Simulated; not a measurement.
# Cu2Ag2Se2, PBE: a self-consistent calculation at fixed positions

Program: an electronic-structure code (development build), plane waves with its own PAW datasets. The cell is strained, with displaced atoms. It was generated, and needn't be a real material.

## Input

Lengths are in Å, energies in eV and positions fractional. Keys for the starting density, mixing and convergence are left out.

```yaml
crystal:
  lattice:
    - [4.118417, 0.030626, 0.028967]
    - [0.030365, 3.948275, 0.012157]
    - [0.044526, 0.018847, 6.125728]
  atoms:
    - { symbol: Cu, position: [0.246265, 0.725046, 0.083368] }
    - { symbol: Cu, position: [0.771709, 0.262577, 0.882658] }
    - { symbol: Ag, position: [0.262173, 0.22463, 0.452855] }
    - { symbol: Ag, position: [0.727317, 0.757348, 0.569119] }
    - { symbol: Se, position: [0.263542, 0.230821, 0.871133] }
    - { symbol: Se, position: [0.733703, 0.772818, 0.121757] }
kpoints:
  mp_grid: { grid: [5, 5, 3], shift: [0.0, 0.5, 0.0] }
magnetization:
  spin_polarized: false
scf:
  occupations: { method: fermi_dirac }
  lower_state_search: "off"
hamiltonian:
  pseudopotentials: { kind: paw }
  xc: pbe
basis:
  ecutwfc: 420
```

## Result

- Free energy: -39365.8120 eV per cell, -6560.9687 eV per atom (its zero depends on the PAW datasets)
- Energy extrapolated to zero smearing: -39365.7786 eV per cell
- Valence electrons: 108
- k-points at the start of the run: 38
- Spin: not polarised

Electrons near each atom are the smooth valence density's integral over a sphere (radii in Å: Cu 1.40, Ag 1.40, Se 1.40). The spheres may overlap, only waves up to 11 Å⁻¹ are summed, and the values aren't ionic charges.

| Atom | Electrons |
|---|---|
| Cu 1 | 19.46 |
| Cu 2 | 19.47 |
| Ag 3 | 17.99 |
| Ag 4 | 17.99 |
| Se 5 | 15.83 |
| Se 6 | 15.69 |

Long-wave Fourier components of the smooth valence density, as the integral over the cell of the density times exp(-iG·r), in electrons:

| h k l | d, Å | Re | Im |
|---|---|---|---|
| 0 0 1 | 6.125 | 16.9 | 5.68 |
| 1 0 0 | 4.118 | -3.09 | -0.25 |
| 0 1 0 | 3.948 | 2.57 | 0.00 |
| 1 0 1 | 3.440 | -7.94 | -0.09 |
| 1 0 -1 | 3.395 | 14.1 | -1.74 |
| 0 1 1 | 3.327 | 21.0 | 2.52 |
| 0 1 -1 | 3.309 | -27.7 | 2.75 |
| 0 0 2 | 3.063 | 27.6 | -0.77 |
| 1 1 0 | 2.871 | -17.4 | -2.63 |
| 1 -1 0 | 2.829 | 15.8 | 2.56 |
| 1 1 1 | 2.614 | 32.3 | 2.34 |
| 1 1 -1 | 2.586 | 24.3 | 1.40 |
| 1 -1 1 | 2.573 | -26.5 | 2.54 |
| 1 -1 -1 | 2.563 | -30.1 | 3.61 |

This state isn't known to be the ground state.
